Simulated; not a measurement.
# Ho2Sb4Cu2, PBE: a self-consistent calculation at fixed positions

Program: an electronic-structure code (development build), plane waves with its own PAW datasets. The cell is a known structure type with other elements put in, at an estimated volume. It was generated, and needn't be a real material.

## Input

Lengths are in Å, energies in eV and positions fractional. Keys for the starting density, mixing and convergence are left out.

```yaml
crystal:
  lattice:
    - [4.050726, 0.0, 0.0]
    - [0.0, 4.050726, 0.0]
    - [0.0, 0.0, 10.269695]
  atoms:
    - { symbol: Ho, position: [0.25, 0.25, 0.23753] }
    - { symbol: Ho, position: [0.75, 0.75, 0.76247] }
    - { symbol: Sb, position: [0.75, 0.25, 0.0] }
    - { symbol: Sb, position: [0.25, 0.75, 0.0] }
    - { symbol: Sb, position: [0.75, 0.75, 0.33898] }
    - { symbol: Sb, position: [0.25, 0.25, 0.66102] }
    - { symbol: Cu, position: [0.75, 0.25, 0.5] }
    - { symbol: Cu, position: [0.25, 0.75, 0.5] }
kpoints:
  mp_grid: { grid: [5, 5, 2], shift: [0.5, 0.5, 0.0] }
magnetization:
  spin_polarized: false
scf:
  occupations: { method: fermi_dirac, width: 0.0247 }
  lower_state_search: "off"
hamiltonian:
  pseudopotentials: { kind: paw }
  xc: pbe
basis:
  ecutwfc: 420
```

## Result

- Free energy: -61825.4779 eV per cell, -7728.1847 eV per atom (its zero depends on the PAW datasets)
- Energy extrapolated to zero smearing: -61825.3951 eV per cell
- Valence electrons: 140
- k-points at the start of the run: 12
- Spin: not polarised

Electrons near each atom are the smooth valence density's integral over a sphere (radii in Å: Ho 1.40, Sb 1.40, Cu 1.40). The spheres may overlap, only waves up to 11 Å⁻¹ are summed, and the values aren't ionic charges.

| Atom | Electrons |
|---|---|
| Ho 1 | 19.04 |
| Ho 2 | 19.04 |
| Sb 3 | 13.31 |
| Sb 4 | 13.31 |
| Sb 5 | 13.38 |
| Sb 6 | 13.38 |
| Cu 7 | 18.60 |
| Cu 8 | 18.60 |

Long-wave Fourier components of the smooth valence density, as its integral over the cell times exp(-iG·r), in electrons:

| h k l | d, Å | Re | Im |
|---|---|---|---|
| 0 0 1 | 10.270 | -20.6 | 0.00 |
| 0 0 2 | 5.135 | 13.1 | 0.00 |
| 0 1 1 | 3.768 | -13.2 | 0.00 |
| 0 1 -1 | 3.768 | 13.2 | 0.00 |
| 1 0 1 | 3.768 | -13.2 | 0.00 |
| 1 0 -1 | 3.768 | 13.2 | 0.00 |
| 0 0 3 | 3.423 | 1.44 | 0.00 |
| 0 1 2 | 3.180 | -21.2 | 0.00 |
| 0 1 -2 | 3.180 | 21.2 | 0.00 |
| 1 0 2 | 3.180 | -21.2 | 0.00 |
| 1 0 -2 | 3.180 | 21.2 | 0.00 |
| 1 1 0 | 2.864 | 2.33 | 0.00 |
| 1 -1 0 | 2.864 | -2.33 | 0.00 |
| 1 1 1 | 2.759 | -4.67 | 0.00 |

This state isn't known to be the ground state.
